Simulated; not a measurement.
# Pr2Be2Se6, PBE: a self-consistent calculation at fixed positions

Program: an electronic-structure code (development build), plane waves with its own PAW datasets. The cell is a known structure type with other elements put in, then strained and with its atoms displaced. It was generated, and needn't be a real material.

## Input

Lengths are in Å, energies in eV and positions fractional. Keys for the starting density, mixing and convergence are left out.

```yaml
crystal:
  lattice:
    - [3.866023, 0.020096, -0.047903]
    - [1.900408, -6.208025, -0.052111]
    - [0.117988, -0.04275, -9.339942]
  atoms:
    - { symbol: Pr, position: [0.758961, 0.492038, 0.743496] }
    - { symbol: Pr, position: [0.256494, 0.511925, 0.244077] }
    - { symbol: Be, position: [0.059209, 0.996291, 0.005724] }
    - { symbol: Be, position: [0.976587, 0.982861, 0.511486] }
    - { symbol: Se, position: [0.364527, 0.281233, 0.921382] }
    - { symbol: Se, position: [0.672871, 0.718015, 0.434854] }
    - { symbol: Se, position: [0.661263, 0.717998, 0.07717] }
    - { symbol: Se, position: [0.339814, 0.258626, 0.566162] }
    - { symbol: Se, position: [0.108004, 0.840323, 0.746262] }
    - { symbol: Se, position: [0.913796, 0.161579, 0.24383] }
kpoints:
  mp_grid: { grid: [5, 3, 2], shift: [0.0, 0.0, 0.0] }
magnetization:
  spin_polarized: false
scf:
  occupations: { method: fermi_dirac }
  lower_state_search: "off"
hamiltonian:
  pseudopotentials: { kind: paw }
  xc: pbe
basis:
  ecutwfc: 420
```

## Result

- Free energy: -46877.8395 eV per cell, -4687.7840 eV per atom (its zero depends on the PAW datasets)
- Energy extrapolated to zero smearing: -46877.4969 eV per cell
- Valence electrons: 126
- k-points at the start of the run: 16
- Spin: not polarised

Electrons near each atom are the smooth valence density's integral over a sphere (radii in Å: Pr 1.40, Be 1.31, Se 1.40). The spheres may overlap, only waves up to 11 Å⁻¹ are summed, and the values aren't ionic charges.

| Atom | Electrons |
|---|---|
| Pr 1 | 10.40 |
| Pr 2 | 10.41 |
| Be 3 | 1.33 |
| Be 4 | 1.42 |
| Se 5 | 15.03 |
| Se 6 | 15.03 |
| Se 7 | 15.07 |
| Se 8 | 14.99 |
| Se 9 | 15.05 |
| Se 10 | 15.01 |

Long-wave Fourier components of the smooth valence density, as its integral over the cell times exp(-iG·r), in electrons:

| h k l | d, Å | Re | Im |
|---|---|---|---|
| 0 0 1 | 9.338 | -0.84 | 0.28 |
| 0 1 0 | 6.218 | -11.7 | 0.04 |
| 0 1 1 | 5.198 | -0.05 | 0.41 |
| 0 1 -1 | 5.153 | -2.88 | -1.54 |
| 0 0 2 | 4.669 | -9.03 | -3.28 |
| 0 1 2 | 3.750 | -0.25 | -1.03 |
| 0 1 -2 | 3.717 | -4.02 | 1.23 |
| 1 0 0 | 3.702 | -5.36 | 0.14 |
| 1 1 0 | 3.680 | -11.3 | -1.15 |
| 1 0 1 | 3.467 | 16.0 | -1.25 |
| 1 1 1 | 3.455 | -6.61 | 1.73 |
| 1 0 -1 | 3.417 | -18.9 | 1.54 |
| 1 1 -1 | 3.393 | 13.5 | 1.21 |
| 0 0 3 | 3.112 | -5.51 | 0.11 |

This state isn't known to be the ground state.
